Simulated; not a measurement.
# Ga6Cl2Ag2Bi4, a composed functional: a self-consistent calculation at fixed positions

Program: an electronic-structure code (development build), plane waves with its own PAW datasets. The cell is a known structure type with other elements put in, at an estimated volume. It was generated, and needn't be a real material.

## Input

Lengths are in Å, energies in eV and positions fractional. Keys for the starting density, mixing and convergence are left out.

```yaml
crystal:
  lattice:
    - [7.746111, 0.0, 0.0]
    - [0.0, 3.989435, 0.0]
    - [-2.648014, 0.0, 10.487919]
  atoms:
    - { symbol: Ga, position: [0.04734, 0.25, 0.1522] }
    - { symbol: Ga, position: [0.95266, 0.75, 0.8478] }
    - { symbol: Ga, position: [0.20156, 0.25, 0.66381] }
    - { symbol: Ga, position: [0.79844, 0.75, 0.33619] }
    - { symbol: Cl, position: [0.5955, 0.25, 0.8998] }
    - { symbol: Cl, position: [0.4045, 0.75, 0.1002] }
    - { symbol: Ag, position: [0.04709, 0.25, 0.41366] }
    - { symbol: Ag, position: [0.95291, 0.75, 0.58634] }
    - { symbol: Ga, position: [0.69322, 0.25, 0.587] }
    - { symbol: Ga, position: [0.30678, 0.75, 0.413] }
    - { symbol: Bi, position: [0.53023, 0.25, 0.3434] }
    - { symbol: Bi, position: [0.46977, 0.75, 0.6566] }
    - { symbol: Bi, position: [0.18924, 0.25, 0.93262] }
    - { symbol: Bi, position: [0.81076, 0.75, 0.06738] }
kpoints:
  mp_grid: { grid: [3, 5, 2], shift: [0.5, 0.0, 0.0] }
magnetization:
  spin_polarized: false
scf:
  occupations: { method: fermi_dirac, width: 0.1167 }
  lower_state_search: "off"
hamiltonian:
  pseudopotentials: { kind: paw }
  xc: { exchange: r2scan, correlation: pbe }
basis:
  ecutwfc: 500
```

## Result

- Free energy: -89746.8218 eV per cell, -6410.4873 eV per atom (its zero depends on the PAW datasets)
- Energy extrapolated to zero smearing: -89746.6717 eV per cell
- Valence electrons: 190
- k-points at the start of the run: 12
- Spin: not polarised

Electrons near each atom are the smooth valence density's integral over a sphere (radii in Å: Ga 1.40, Cl 1.28, Ag 1.40, Bi 1.40). The spheres may overlap, only waves up to 11 Å⁻¹ are summed, and the values aren't ionic charges.

| Atom | Electrons |
|---|---|
| Ga 1 | 11.92 |
| Ga 2 | 11.92 |
| Ga 3 | 11.89 |
| Ga 4 | 11.89 |
| Cl 5 | 6.23 |
| Cl 6 | 6.23 |
| Ag 7 | 18.09 |
| Ag 8 | 18.09 |
| Ga 9 | 11.95 |
| Ga 10 | 11.95 |
| Bi 11 | 12.90 |
| Bi 12 | 12.90 |
| Bi 13 | 12.83 |
| Bi 14 | 12.83 |

Long-wave Fourier components of the smooth valence density, as its integral over the cell times exp(-iG·r), in electrons:

| h k l | d, Å | Re | Im |
|---|---|---|---|
| 0 0 1 | 10.488 | -30.3 | 0.00 |
| 1 0 0 | 7.510 | 29.0 | 0.00 |
| 1 0 -1 | 6.967 | -4.05 | 0.00 |
| 1 0 1 | 5.502 | 8.44 | 0.00 |
| 0 0 2 | 5.244 | 17.5 | 0.00 |
| 1 0 -2 | 4.899 | 4.16 | 0.00 |
| 1 0 2 | 3.877 | 17.5 | 0.00 |
| 2 0 -1 | 3.847 | -13.3 | 0.00 |
| 2 0 0 | 3.755 | 16.4 | 0.00 |
| 0 1 1 | 3.729 | -6.35 | 0.00 |
| 0 1 -1 | 3.729 | 6.35 | 0.00 |
| 1 1 0 | 3.523 | -22.8 | 0.00 |
| 1 -1 0 | 3.523 | 22.8 | 0.00 |
| 1 0 -3 | 3.516 | -9.85 | 0.00 |

This state isn't known to be the ground state.
